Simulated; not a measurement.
# Ba2Ti2O6, r2SCAN: a self-consistent calculation at fixed positions

Program: an electronic-structure code (development build), plane waves with its own PAW datasets. The cell matches entry 1507757 of the Crystallography Open Database, at 0.993 times its volume per atom.

## Input

Lengths are in Å, energies in eV and positions fractional. Keys for the starting density, mixing and convergence are left out.

```yaml
crystal:
  lattice:
    - [3.99736887, 0.0, 3.99736887]
    - [0.0, 3.99736887, 0.0]
    - [3.99736887, 0.0, -3.99736887]
  atoms:
    - { symbol: Ba, position: [0.0, 0.5, 0.5] }
    - { symbol: Ba, position: [0.5, 0.5, 0.0] }
    - { symbol: Ti, position: [0.0, 0.0, 0.0] }
    - { symbol: Ti, position: [0.5, 0.0, 0.5] }
    - { symbol: O, position: [0.25, 0.0, 0.25] }
    - { symbol: O, position: [0.75, 0.0, 0.75] }
    - { symbol: O, position: [0.0, 0.5, 0.0] }
    - { symbol: O, position: [0.5, 0.5, 0.5] }
    - { symbol: O, position: [0.25, 0.0, 0.75] }
    - { symbol: O, position: [0.75, 0.0, 0.25] }
kpoints:
  mp_grid: { grid: [3, 5, 3], shift: [0.5, 0.0, 0.5] }
magnetization:
  spin_polarized: true
scf:
  occupations: { method: cold, width: 0.0357 }
hamiltonian:
  pseudopotentials: { kind: paw }
  xc: r2scan
basis:
  ecutwfc: 500
```

## Result

- Free energy: -20367.5903 eV per cell, -2036.7590 eV per atom (its zero depends on the PAW datasets)
- Energy extrapolated to zero smearing: -20367.5903 eV per cell
- Valence electrons: 80
- k-points at the start of the run: 9
- Spin: collinear, with every site's spin moment under 0.01 μB

Electrons near each atom are the smooth valence density's integral over a sphere (radii in Å: Ba 1.40, Ti 1.40, O 0.95). The spheres may overlap, only waves up to 11 Å⁻¹ are summed, and the values aren't ionic charges.

| Atom | Electrons |
|---|---|
| Ba 1 | 7.44 |
| Ba 2 | 7.44 |
| Ti 3 | 11.65 |
| Ti 4 | 11.65 |
| O 5 | 5.74 |
| O 6 | 5.74 |
| O 7 | 5.74 |
| O 8 | 5.74 |
| O 9 | 5.74 |
| O 10 | 5.74 |

Long-wave Fourier components of the smooth valence density, as its integral over the cell times exp(-iG·r), in electrons:

| h k l | d, Å | Re | Im |
|---|---|---|---|
| 1 0 -1 | 3.997 | 17.0 | 0.00 |
| 0 1 0 | 3.997 | 17.0 | 0.00 |
| 1 0 1 | 3.997 | 17.0 | 0.00 |
| 0 0 2 | 2.827 | 10.9 | 0.00 |
| 1 1 -1 | 2.827 | 10.9 | 0.00 |
| 1 -1 -1 | 2.827 | 10.9 | 0.00 |
| 1 1 1 | 2.827 | 10.9 | 0.00 |
| 1 -1 1 | 2.827 | 10.9 | 0.00 |
| 2 0 0 | 2.827 | 10.9 | 0.00 |
| 0 1 2 | 2.308 | -14.2 | 0.00 |
| 0 1 -2 | 2.308 | -14.2 | 0.00 |
| 2 1 0 | 2.308 | -14.2 | 0.00 |
| 2 -1 0 | 2.308 | -14.2 | 0.00 |
| 2 0 -2 | 1.999 | 29.6 | 0.00 |

This state isn't known to be the ground state.
